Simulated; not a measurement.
# Si4Zr2, r2SCAN: a self-consistent calculation at fixed positions

Program: an electronic-structure code (development build), plane waves with its own PAW datasets. The cell is a known structure type with other elements put in, then strained and with its atoms displaced. It was generated, and needn't be a real material.

## Input

Lengths are in Å, energies in eV and positions fractional. Keys for the starting density, mixing and convergence are left out.

```yaml
crystal:
  lattice:
    - [3.754723, -0.056089, 0.077502]
    - [1.98819, -7.464427, 0.138178]
    - [-0.076915, 0.049937, -3.658579]
  atoms:
    - { symbol: Si, position: [0.716221, 0.500636, 0.764157] }
    - { symbol: Si, position: [0.226003, 0.514198, 0.224322] }
    - { symbol: Zr, position: [0.067399, 0.794089, 0.738662] }
    - { symbol: Zr, position: [0.886072, 0.212977, 0.258386] }
    - { symbol: Si, position: [0.467755, 0.115542, 0.782478] }
    - { symbol: Si, position: [0.564923, 0.885823, 0.224217] }
kpoints:
  mp_grid: { grid: [5, 3, 5], shift: [0.0, 0.0, 0.0] }
magnetization:
  spin_polarized: false
scf:
  occupations: { method: tetrahedron }
  lower_state_search: "off"
hamiltonian:
  pseudopotentials: { kind: paw }
  xc: r2scan
basis:
  ecutwfc: 500
```

## Result

- Free energy: -10949.6652 eV per cell, -1824.9442 eV per atom (its zero depends on the PAW datasets)
- Valence electrons: 40
- k-points at the start of the run: 38
- Spin: not polarised

Electrons near each atom are the smooth valence density's integral over a sphere (radii in Å: Si 1.40, Zr 1.40). The spheres may overlap, only waves up to 11 Å⁻¹ are summed, and the values aren't ionic charges.

| Atom | Electrons |
|---|---|
| Si 1 | 3.42 |
| Si 2 | 3.43 |
| Zr 3 | 10.24 |
| Zr 4 | 10.17 |
| Si 5 | 3.62 |
| Si 6 | 3.62 |

Long-wave Fourier components of the smooth valence density, as its integral over the cell times exp(-iG·r), in electrons:

| h k l | d, Å | Re | Im |
|---|---|---|---|
| 0 1 0 | 7.432 | 3.68 | 0.17 |
| 0 2 0 | 3.716 | -9.07 | 0.25 |
| 1 1 0 | 3.662 | 7.75 | 1.75 |
| 0 0 1 | 3.655 | 0.19 | 0.02 |
| 1 0 0 | 3.612 | 8.72 | 2.11 |
| 0 1 -1 | 3.314 | 10.7 | -0.39 |
| 0 1 1 | 3.247 | -10.7 | 0.11 |
| 1 2 0 | 3.033 | -6.91 | -0.48 |
| 1 -1 0 | 2.950 | -4.63 | -0.49 |
| 1 1 -1 | 2.650 | 5.29 | 0.58 |
| 0 2 -1 | 2.640 | 4.34 | -0.35 |
| 1 0 -1 | 2.613 | -5.12 | -0.55 |
| 0 2 1 | 2.572 | -2.80 | 0.08 |
| 1 1 1 | 2.529 | -6.22 | -0.60 |

This state isn't known to be the ground state.
